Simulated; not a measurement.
# Ca2H2I2, a composed functional: a self-consistent calculation at fixed positions

Program: an electronic-structure code (development build), plane waves with its own PAW datasets. The cell matches entry 9009167 of the Crystallography Open Database, at 1.047 times its volume per atom.

## Input

Lengths are in Å, energies in eV and positions fractional. Keys for the starting density, mixing and convergence are left out.

```yaml
crystal:
  lattice:
    - [4.13363, 0.0, 0.0]
    - [0.0, 4.13363, 0.0]
    - [0.0, 0.0, 9.078553]
  atoms:
    - { symbol: Ca, position: [0.0, 0.5, 0.16] }
    - { symbol: Ca, position: [0.5, 0.0, 0.84] }
    - { symbol: H, position: [0.0, 0.0, 0.0] }
    - { symbol: H, position: [0.5, 0.5, 0.0] }
    - { symbol: I, position: [0.0, 0.5, 0.675] }
    - { symbol: I, position: [0.5, 0.0, 0.325] }
kpoints:
  mp_grid: { grid: [3, 3, 1], shift: [0, 0, 0] }
magnetization:
  spin_polarized: false
scf:
  occupations: { method: fermi_dirac, width: 0.0844 }
hamiltonian:
  pseudopotentials: { kind: paw }
  xc:
    exchange: pbe
    correlation: pbe
    exx: { coeff: 0.421, omega: 0.167 }
basis:
  ecutwfc: 420
```

## Result

The hybrid ran on the mesh above. Its free energy and density were then corrected to a 4×4×2 mesh, by adding the change that a PBE run showed between the two meshes.

- Free energy: -18717.1872 eV per cell, -3119.5312 eV per atom (its zero depends on the PAW datasets)
- Valence electrons: 56
- k-points at the start of the run: 3
- Spin: not polarised

Electrons near each atom are the smooth valence density's integral over a sphere (radii in Å: Ca 1.40, H 0.66, I 1.40). The spheres may overlap, only waves up to 11 Å⁻¹ are summed, and the values aren't ionic charges.

| Atom | Electrons |
|---|---|
| Ca 1 | 8.25 |
| Ca 2 | 8.25 |
| H 3 | 0.63 |
| H 4 | 0.63 |
| I 5 | 15.16 |
| I 6 | 15.16 |

Long-wave Fourier components of the smooth valence density, as its integral over the cell times exp(-iG·r), in electrons:

| h k l | d, Å | Re | Im |
|---|---|---|---|
| 0 0 1 | 9.079 | -2.71 | 0.00 |
| 0 0 2 | 4.539 | -19.8 | 0.00 |
| 0 1 1 | 3.762 | 0.00 | -10.5 |
| 0 1 -1 | 3.762 | 0.00 | 10.5 |
| 1 0 1 | 3.762 | 0.00 | 10.5 |
| 1 0 -1 | 3.762 | 0.00 | -10.5 |
| 0 1 2 | 3.056 | 0.00 | 26.9 |
| 0 1 -2 | 3.056 | 0.00 | -26.9 |
| 1 0 2 | 3.056 | 0.00 | -26.9 |
| 1 0 -2 | 3.056 | 0.00 | 26.9 |
| 0 0 3 | 3.026 | 10.5 | 0.00 |
| 1 1 0 | 2.923 | -29.0 | 0.00 |
| 1 -1 0 | 2.923 | -29.0 | 0.00 |
| 1 1 1 | 2.782 | 4.45 | 0.00 |

This state isn't known to be the ground state.
